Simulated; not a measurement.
# Cs2ClH4, r2SCAN: a self-consistent calculation at fixed positions

Program: an electronic-structure code (development build), plane waves with its own PAW datasets. The cell is a known structure type with other elements put in, at an estimated volume. It was generated, and needn't be a real material.

## Input

Lengths are in Å, energies in eV and positions fractional. Keys for the starting density, mixing and convergence are left out.

```yaml
crystal:
  lattice:
    - [0.0, 4.652463, 0.0]
    - [4.652463, 0.0, 0.0]
    - [2.326231, 2.326231, -7.671351]
  atoms:
    - { symbol: Cs, position: [0.35, 0.35, 0.3] }
    - { symbol: Cs, position: [0.65, 0.65, 0.7] }
    - { symbol: Cl, position: [0.0, 0.0, 0.0] }
    - { symbol: H, position: [0.15, 0.15, 0.7] }
    - { symbol: H, position: [0.85, 0.85, 0.3] }
    - { symbol: H, position: [0.0, 0.5, 0.0] }
    - { symbol: H, position: [0.5, 0.0, 0.0] }
kpoints:
  mp_grid: { grid: [4, 4, 3], shift: [0.0, 0.0, 0.0] }
magnetization:
  spin_polarized: false
scf:
  occupations: { method: fermi_dirac }
  lower_state_search: "off"
hamiltonian:
  pseudopotentials: { kind: paw }
  xc: r2scan
basis:
  ecutwfc: 500
```

## Result

- Free energy: -12516.0199 eV per cell, -1788.0028 eV per atom (its zero depends on the PAW datasets)
- Energy extrapolated to zero smearing: -12515.9035 eV per cell
- Valence electrons: 29
- k-points at the start of the run: 17
- Spin: not polarised

Electrons near each atom are the smooth valence density's integral over a sphere (radii in Å: Cs 1.40, Cl 1.28, H 0.66). The spheres may overlap, only waves up to 11 Å⁻¹ are summed, and the values aren't ionic charges.

| Atom | Electrons |
|---|---|
| Cs 1 | 6.67 |
| Cs 2 | 6.67 |
| Cl 3 | 5.95 |
| H 4 | 0.55 |
| H 5 | 0.55 |
| H 6 | 0.49 |
| H 7 | 0.49 |

Long-wave Fourier components of the smooth valence density, as its integral over the cell times exp(-iG·r), in electrons:

| h k l | d, Å | Re | Im |
|---|---|---|---|
| 0 0 1 | 7.671 | 3.13 | 0.00 |
| 0 1 0 | 4.452 | 0.10 | 0.00 |
| 0 1 1 | 4.452 | 0.10 | 0.00 |
| 1 0 0 | 4.452 | 0.10 | 0.00 |
| 1 0 1 | 4.452 | 0.10 | 0.00 |
| 0 0 2 | 3.836 | -2.48 | 0.00 |
| 0 1 2 | 3.442 | 9.68 | 0.00 |
| 0 1 -1 | 3.442 | 9.68 | 0.00 |
| 1 0 2 | 3.442 | 9.68 | 0.00 |
| 1 0 -1 | 3.442 | 9.68 | 0.00 |
| 1 -1 0 | 3.290 | 11.2 | 0.00 |
| 1 1 1 | 3.290 | 11.2 | 0.00 |
| 1 1 0 | 3.023 | -0.33 | 0.00 |
| 1 1 2 | 3.023 | -0.33 | 0.00 |

This state isn't known to be the ground state.
